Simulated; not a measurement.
# AuCrSe2, a composed functional +U: a self-consistent calculation at fixed positions

Program: an electronic-structure code (development build), plane waves with its own PAW datasets. The cell is a known structure type with other elements put in, then strained and with its atoms displaced. It was generated, and needn't be a real material.

## Input

Lengths are in Å, energies in eV and positions fractional. Keys for the starting density, mixing and convergence are left out.

```yaml
crystal:
  lattice:
    - [1.801015, 3.286727, 0.138003]
    - [-1.655423, 3.20267, 0.089534]
    - [0.044625, -1.910646, 6.901233]
  atoms:
    - { symbol: Au, position: [0.16703, 0.14547, 0.431283] }
    - { symbol: Cr, position: [0.98641, 0.99842, 0.003959] }
    - { symbol: Se, position: [0.16671, 0.24158, 0.790277] }
    - { symbol: Se, position: [0.704213, 0.733912, 0.188178] }
kpoints:
  mp_grid: { grid: [6, 6, 3], shift: [0.5, 0.5, 0.0] }
magnetization:
  spin_polarized: false
scf:
  occupations: { method: methfessel_paxton, width: 0.1094 }
  lower_state_search: "off"
hamiltonian:
  pseudopotentials: { kind: paw }
  xc: { exchange: r2scan, correlation: pbe }
  hubbard:
    projectors: all-electron-ortho-atomic
    sites: [{ species: Cr, l: d, u_eff: 1.68 }]
basis:
  ecutwfc: 500
```

## Result

- Free energy: -27496.9259 eV per cell, -6874.2315 eV per atom (its zero depends on the PAW datasets)
- Energy extrapolated to zero smearing: -27496.9264 eV per cell
- Valence electrons: 65
- k-points at the start of the run: 54
- Spin: not polarised

Electrons near each atom are the smooth valence density's integral over a sphere (radii in Å: Au 1.40, Cr 1.40, Se 1.40). The spheres may overlap, only waves up to 11 Å⁻¹ are summed, and the values aren't ionic charges.

| Atom | Electrons |
|---|---|
| Au 1 | 17.87 |
| Cr 2 | 13.50 |
| Se 3 | 15.21 |
| Se 4 | 15.42 |

Eigenvalues of the Hubbard occupation matrices (for one spin):

- Cr 2 3d: 0.18 0.28 0.36 0.78 0.92

Long-wave Fourier components of the smooth valence density, as its integral over the cell times exp(-iG·r), in electrons:

| h k l | d, Å | Re | Im |
|---|---|---|---|
| 0 0 1 | 6.962 | 6.41 | -6.84 |
| 0 0 2 | 3.481 | -0.05 | 6.94 |
| 1 1 -1 | 3.164 | 10.3 | 5.76 |
| 1 1 0 | 3.154 | -14.9 | -20.8 |
| 1 0 0 | 3.097 | 17.9 | -8.59 |
| 0 1 0 | 2.965 | 15.8 | -9.12 |
| 1 0 -1 | 2.932 | -10.2 | 6.04 |
| 0 1 -1 | 2.867 | -13.6 | 11.1 |
| 1 0 1 | 2.737 | 17.9 | 15.9 |
| 1 1 -2 | 2.668 | 12.4 | 2.99 |
| 1 1 1 | 2.650 | 4.30 | 8.58 |
| 0 1 1 | 2.607 | 17.7 | 7.26 |
| 1 0 -2 | 2.428 | -7.66 | -11.3 |
| 0 1 -2 | 2.419 | -4.73 | -8.09 |

This state isn't known to be the ground state.
